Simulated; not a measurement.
# Mo2O8Ag4, RPBE: a self-consistent calculation at fixed positions

Program: an electronic-structure code (development build), plane waves with its own PAW datasets. The cell is a slab in vacuum. It was generated, and needn't be a real material.

## Input

Lengths are in Å, energies in eV and positions fractional. Keys for the starting density, mixing and convergence are left out.

```yaml
crystal:
  lattice:
    - [6.652236, 0.0, 0.0]
    - [-3.413647, -5.725084, 0.0]
    - [0.0, 0.0, 21.03608875]
  atoms:
    - { symbol: Mo, position: [0.90705, 0.058153, 0.44353371] }
    - { symbol: Mo, position: [0.53423, 0.388919, 0.50754733] }
    - { symbol: O, position: [0.889449, 0.524058, 0.53108527] }
    - { symbol: O, position: [0.086917, 0.920242, 0.40982747] }
    - { symbol: O, position: [0.386395, 0.057247, 0.53895152] }
    - { symbol: O, position: [0.870147, 0.045386, 0.52773277] }
    - { symbol: O, position: [0.381943, 0.552326, 0.53515512] }
    - { symbol: O, position: [0.585255, 0.924951, 0.40860717] }
    - { symbol: O, position: [0.575353, 0.404826, 0.40650328] }
    - { symbol: O, position: [0.076414, 0.428047, 0.40406751] }
    - { symbol: Ag, position: [0.058562, 0.911099, 0.59528199] }
    - { symbol: Ag, position: [0.058126, 0.388976, 0.59264083] }
    - { symbol: Ag, position: [0.216652, 0.734546, 0.47046269] }
    - { symbol: Ag, position: [0.529285, 0.886899, 0.59593249] }
kpoints:
  mp_grid: { grid: [3, 3, 1], shift: [0.5, 0.0, 0.0] }
magnetization:
  spin_polarized: false
scf:
  occupations: { method: fermi_dirac }
  lower_state_search: "off"
hamiltonian:
  pseudopotentials: { kind: paw }
  xc: rpbe
efield:
  axis: 3
  dipole_correction: true
basis:
  ecutwfc: 420
```

## Result

- Free energy: -44860.3330 eV per cell, -3204.3095 eV per atom (its zero depends on the PAW datasets)
- Energy extrapolated to zero smearing: -44860.2059 eV per cell
- Valence electrons: 152
- k-points at the start of the run: 5
- Spin: not polarised

Electrons near each atom are the smooth valence density's integral over a sphere (radii in Å: Mo 1.40, O 0.95, Ag 1.40). The spheres may overlap, only waves up to 11 Å⁻¹ are summed, and the values aren't ionic charges.

| Atom | Electrons |
|---|---|
| Mo 1 | 12.89 |
| Mo 2 | 12.52 |
| O 3 | 5.52 |
| O 4 | 5.48 |
| O 5 | 5.60 |
| O 6 | 5.71 |
| O 7 | 5.62 |
| O 8 | 5.43 |
| O 9 | 5.27 |
| O 10 | 5.33 |
| Ag 11 | 17.88 |
| Ag 12 | 17.95 |
| Ag 13 | 17.88 |
| Ag 14 | 17.91 |

Long-wave Fourier components of the smooth valence density, as the integral over the cell of the density times exp(-iG·r), in electrons:

| h k l | d, Å | Re | Im |
|---|---|---|---|
| 0 0 1 | 21.036 | -135 | 15.6 |
| 0 0 2 | 10.518 | 90.9 | -24.7 |
| 0 0 3 | 7.012 | -35.8 | 23.9 |
| 1 -1 0 | 5.790 | -13.7 | 12.9 |
| 0 1 0 | 5.725 | 14.3 | 13.1 |
| 1 0 0 | 5.714 | 16.3 | -16.4 |
| 1 -1 1 | 5.582 | 7.38 | -13.4 |
| 1 -1 -1 | 5.582 | 16.9 | -6.53 |
| 0 1 1 | 5.524 | -14.4 | -7.03 |
| 0 1 -1 | 5.524 | -7.72 | -15.9 |
| 1 0 1 | 5.514 | -9.10 | 18.1 |
| 1 0 -1 | 5.514 | -17.5 | 11.6 |
| 0 0 4 | 5.259 | -11.6 | -14.6 |
| 1 -1 2 | 5.072 | -0.80 | 7.44 |

This state isn't known to be the ground state.
